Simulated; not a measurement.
# NiTe, PBE: a self-consistent calculation at fixed positions

Program: an electronic-structure code (development build), plane waves with its own PAW datasets. The cell is a known structure type with other elements put in, then strained and with its atoms displaced. It was generated, and needn't be a real material.

## Input

Lengths are in Å, energies in eV and positions fractional. Keys for the starting density, mixing and convergence are left out.

```yaml
crystal:
  lattice:
    - [3.783904, -0.041873, 0.009187]
    - [-0.041873, 3.741728, -0.000313]
    - [0.009187, -0.000313, 3.755586]
  atoms:
    - { symbol: Ni, position: [0.985021, 0.958718, 0.937238] }
    - { symbol: Te, position: [0.50456, 0.548428, 0.530457] }
kpoints:
  mp_grid: { grid: [5, 5, 5], shift: [0.0, 0.0, 0.0] }
magnetization:
  spin_polarized: false
scf:
  occupations: { method: fermi_dirac }
  lower_state_search: "off"
hamiltonian:
  pseudopotentials: { kind: paw }
  xc: pbe
basis:
  ecutwfc: 420
```

## Result

- Free energy: -12818.2879 eV per cell, -6409.1440 eV per atom (its zero depends on the PAW datasets)
- Energy extrapolated to zero smearing: -12818.2579 eV per cell
- Valence electrons: 34
- k-points at the start of the run: 63
- Spin: not polarised

Electrons near each atom are the smooth valence density's integral over a sphere (radii in Å: Ni 1.38, Te 1.40). The spheres may overlap, only waves up to 11 Å⁻¹ are summed, and the values aren't ionic charges.

| Atom | Electrons |
|---|---|
| Ni 1 | 16.99 |
| Te 2 | 13.86 |

Long-wave Fourier components of the smooth valence density, as its integral over the cell times exp(-iG·r), in electrons:

| h k l | d, Å | Re | Im |
|---|---|---|---|
| 1 0 0 | 3.783 | 3.74 | 1.73 |
| 0 0 1 | 3.756 | 2.86 | 7.86 |
| 0 1 0 | 3.741 | 3.82 | 7.16 |
| 1 -1 0 | 2.690 | 20.8 | 0.15 |
| 1 0 1 | 2.672 | 19.4 | 4.23 |
| 1 0 -1 | 2.659 | 20.4 | -2.46 |
| 0 1 -1 | 2.651 | 20.9 | -2.65 |
| 0 1 1 | 2.650 | 17.3 | 3.88 |
| 1 1 0 | 2.631 | 19.7 | 1.75 |
| 1 -1 1 | 2.191 | 4.30 | 2.00 |
| 1 -1 -1 | 2.183 | 3.56 | -9.00 |
| 1 1 1 | 2.158 | 2.45 | 10.9 |
| 1 1 -1 | 2.151 | 4.63 | 0.48 |
| 2 0 0 | 1.892 | 15.5 | 1.58 |

This state isn't known to be the ground state.
